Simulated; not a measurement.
# Ni2Sn2, a composed functional: a self-consistent calculation at fixed positions

Program: an electronic-structure code (development build), plane waves with its own PAW datasets. The cell is disordered. It was generated, and needn't be a real material.

## Input

Lengths are in Å, energies in eV and positions fractional. Keys for the starting density, mixing and convergence are left out.

```yaml
crystal:
  lattice:
    - [4.516159, -0.829018, -0.091924]
    - [-0.003571, 4.035358, 0.348347]
    - [-0.313019, 0.575165, 4.596973]
  atoms:
    - { symbol: Ni, position: [0.156212, 0.231319, 0.834971] }
    - { symbol: Ni, position: [0.692063, 0.346754, 0.097321] }
    - { symbol: Sn, position: [0.248195, 0.644802, 0.244735] }
    - { symbol: Sn, position: [0.602, 0.963435, 0.661529] }
kpoints:
  mp_grid: { grid: [4, 5, 4], shift: [0.0, 0.0, 0.0] }
magnetization:
  spin_polarized: false
scf:
  occupations: { method: fermi_dirac, width: 0.0498 }
  lower_state_search: "off"
hamiltonian:
  pseudopotentials: { kind: paw }
  xc: { exchange: { rpbe: 0.51, rpw86: 0.49 }, correlation: pbesol }
basis:
  ecutwfc: 420
```

## Result

- Free energy: -23845.3989 eV per cell, -5961.3497 eV per atom (its zero depends on the PAW datasets)
- Energy extrapolated to zero smearing: -23845.3895 eV per cell
- Valence electrons: 64
- k-points at the start of the run: 42
- Spin: not polarised

Electrons near each atom are the smooth valence density's integral over a sphere (radii in Å: Ni 1.38, Sn 1.40). The spheres may overlap, only waves up to 11 Å⁻¹ are summed, and the values aren't ionic charges.

| Atom | Electrons |
|---|---|
| Ni 1 | 17.43 |
| Ni 2 | 17.42 |
| Sn 3 | 12.26 |
| Sn 4 | 12.26 |

Long-wave Fourier components of the smooth valence density, as its integral over the cell times exp(-iG·r), in electrons:

| h k l | d, Å | Re | Im |
|---|---|---|---|
| 0 0 1 | 4.529 | 15.7 | 2.92 |
| 1 0 0 | 4.503 | -5.25 | -2.65 |
| 0 1 0 | 3.907 | -3.32 | -17.4 |
| 1 0 -1 | 3.317 | -0.95 | -1.84 |
| 0 1 1 | 3.289 | 0.19 | 1.17 |
| 1 -1 0 | 3.225 | -7.80 | 6.55 |
| 1 0 1 | 3.083 | 8.15 | 5.48 |
| 1 -1 -1 | 2.938 | 14.4 | -25.8 |
| 1 1 0 | 2.737 | 1.73 | -3.93 |
| 0 1 -1 | 2.711 | -18.6 | -32.2 |
| 1 1 1 | 2.443 | 15.3 | -32.7 |
| 1 -1 1 | 2.398 | -8.63 | 6.80 |
| 0 0 2 | 2.264 | -10.4 | -6.58 |
| 1 1 -1 | 2.254 | 1.22 | 16.2 |

This state isn't known to be the ground state.
